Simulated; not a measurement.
# WAl2B2, a composed functional: a self-consistent calculation at fixed positions

Program: an electronic-structure code (development build), plane waves with its own PAW datasets. The cell is a crystal's, with a point defect. It was generated, and needn't be a real material.

## Input

Lengths are in Å, energies in eV and positions fractional. Keys for the starting density, mixing and convergence are left out.

```yaml
crystal:
  lattice:
    - [3.102115, -0.029867, 0.024498]
    - [1.615919, -7.010036, 0.130089]
    - [-0.023736, 0.052573, -3.012627]
  atoms:
    - { symbol: W, position: [0.042888, 0.833787, 0.238845] }
    - { symbol: Al, position: [0.29398, 0.40011, 0.225738] }
    - { symbol: Al, position: [0.635034, 0.601903, 0.690903] }
    - { symbol: B, position: [0.414794, 0.075506, 0.216407] }
    - { symbol: B, position: [0.565722, 0.937264, 0.695524] }
kpoints:
  mp_grid: { grid: [4, 2, 4], shift: [0, 0, 0] }
magnetization:
  spin_polarized: false
scf:
  occupations: { method: fermi_dirac }
hamiltonian:
  pseudopotentials: { kind: paw }
  xc: { preset: r2scan0, exx: 0.207 }
basis:
  ecutwfc: 500
```

## Result

The hybrid ran on the mesh above. Its free energy and density were then corrected to a 6×3×6 mesh, by adding the change that an r2SCAN run showed between the two meshes.

- Free energy: -11785.5457 eV per cell, -2357.1091 eV per atom (its zero depends on the PAW datasets)
- Valence electrons: 26
- k-points at the start of the run: 20
- Spin: not polarised

Electrons near each atom are the smooth valence density's integral over a sphere (radii in Å: W 1.40, Al 1.40, B 1.15). The spheres may overlap, only waves up to 11 Å⁻¹ are summed, and the values aren't ionic charges.

| Atom | Electrons |
|---|---|
| W 1 | 12.93 |
| Al 2 | 2.23 |
| Al 3 | 2.67 |
| B 4 | 2.93 |
| B 5 | 3.39 |

Long-wave Fourier components of the smooth valence density, as its integral over the cell times exp(-iG·r), in electrons:

| h k l | d, Å | Re | Im |
|---|---|---|---|
| 0 1 0 | 6.991 | 7.32 | 10.4 |
| 0 2 0 | 3.495 | -1.57 | 7.13 |
| 1 1 0 | 3.040 | 2.48 | 5.14 |
| 1 0 0 | 3.016 | 4.21 | -2.12 |
| 0 0 1 | 3.011 | 0.13 | -7.40 |
| 0 1 -1 | 2.800 | -4.29 | 3.34 |
| 0 1 1 | 2.732 | 4.51 | -3.23 |
| 1 2 0 | 2.604 | -3.28 | 6.04 |
| 1 -1 0 | 2.560 | 0.65 | -5.69 |
| 0 3 0 | 2.330 | -4.77 | 0.17 |
| 0 2 -1 | 2.321 | -3.52 | -2.62 |
| 0 2 1 | 2.244 | 2.76 | 2.34 |
| 1 1 -1 | 2.164 | -2.69 | 3.37 |
| 1 0 -1 | 2.139 | 2.04 | 3.96 |

This state isn't known to be the ground state.
